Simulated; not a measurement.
# ScV2O8K3, PBE: a self-consistent calculation at fixed positions

Program: an electronic-structure code (development build), plane waves with its own PAW datasets. The cell is disordered. It was generated, and needn't be a real material.

## Input

Lengths are in Å, energies in eV and positions fractional. Keys for the starting density, mixing and convergence are left out.

```yaml
crystal:
  lattice:
    - [5.008756, -0.157435, 0.349745]
    - [0.757829, 7.491107, -0.52492]
    - [0.353885, -1.482712, 6.445585]
  atoms:
    - { symbol: Sc, position: [0.640438, 0.481431, 0.288373] }
    - { symbol: V, position: [0.384557, 0.257361, 0.935548] }
    - { symbol: V, position: [0.127163, 0.674473, 0.250205] }
    - { symbol: O, position: [0.491471, 0.967002, 0.365762] }
    - { symbol: O, position: [0.171113, 0.484799, 0.466484] }
    - { symbol: O, position: [0.026821, 0.389594, 0.823271] }
    - { symbol: O, position: [0.388815, 0.248316, 0.385138] }
    - { symbol: O, position: [0.537646, 0.166194, 0.572122] }
    - { symbol: O, position: [0.558034, 0.750545, 0.164866] }
    - { symbol: O, position: [0.883983, 0.504396, 0.658791] }
    - { symbol: O, position: [0.787073, 0.576041, 0.975635] }
    - { symbol: K, position: [0.98705, 0.082571, 0.226235] }
    - { symbol: K, position: [0.392084, 0.672632, 0.790895] }
    - { symbol: K, position: [0.882165, 0.959652, 0.697192] }
kpoints:
  mp_grid: { grid: [4, 3, 3], shift: [0.5, 0.5, 0.5] }
magnetization:
  spin_polarized: false
scf:
  occupations: { method: fermi_dirac }
  lower_state_search: "off"
hamiltonian:
  pseudopotentials: { kind: paw }
  xc: pbe
basis:
  ecutwfc: 420
```

## Result

- Free energy: -17088.6623 eV per cell, -1220.6187 eV per atom (its zero depends on the PAW datasets)
- Energy extrapolated to zero smearing: -17088.3609 eV per cell
- Valence electrons: 112
- k-points at the start of the run: 18
- Spin: not polarised

Electrons near each atom are the smooth valence density's integral over a sphere (radii in Å: Sc 1.40, V 1.40, O 0.95, K 1.40). The spheres may overlap, only waves up to 11 Å⁻¹ are summed, and the values aren't ionic charges.

| Atom | Electrons |
|---|---|
| Sc 1 | 9.42 |
| V 2 | 11.65 |
| V 3 | 11.72 |
| O 4 | 5.37 |
| O 5 | 5.39 |
| O 6 | 5.38 |
| O 7 | 5.36 |
| O 8 | 5.41 |
| O 9 | 5.47 |
| O 10 | 5.37 |
| O 11 | 5.41 |
| K 12 | 7.89 |
| K 13 | 7.92 |
| K 14 | 7.88 |

Long-wave Fourier components of the smooth valence density, as its integral over the cell times exp(-iG·r), in electrons:

| h k l | d, Å | Re | Im |
|---|---|---|---|
| 0 1 0 | 7.195 | -17.2 | -2.71 |
| 0 0 1 | 6.275 | -1.81 | -9.91 |
| 0 1 -1 | 5.624 | -13.5 | 2.65 |
| 1 0 0 | 4.954 | -6.18 | -4.76 |
| 1 1 0 | 4.298 | -8.51 | 9.25 |
| 1 0 1 | 4.214 | -3.88 | 3.82 |
| 0 1 1 | 4.159 | 3.19 | 1.76 |
| 1 -1 0 | 3.893 | -0.17 | -5.53 |
| 1 -1 1 | 3.822 | 6.02 | -1.29 |
| 1 0 -1 | 3.628 | 3.22 | -4.30 |
| 1 1 -1 | 3.621 | 1.83 | -2.52 |
| 0 2 -1 | 3.616 | -6.76 | -3.18 |
| 0 2 0 | 3.598 | 2.75 | -13.1 |
| 1 1 1 | 3.476 | -1.72 | -17.3 |

This state isn't known to be the ground state.
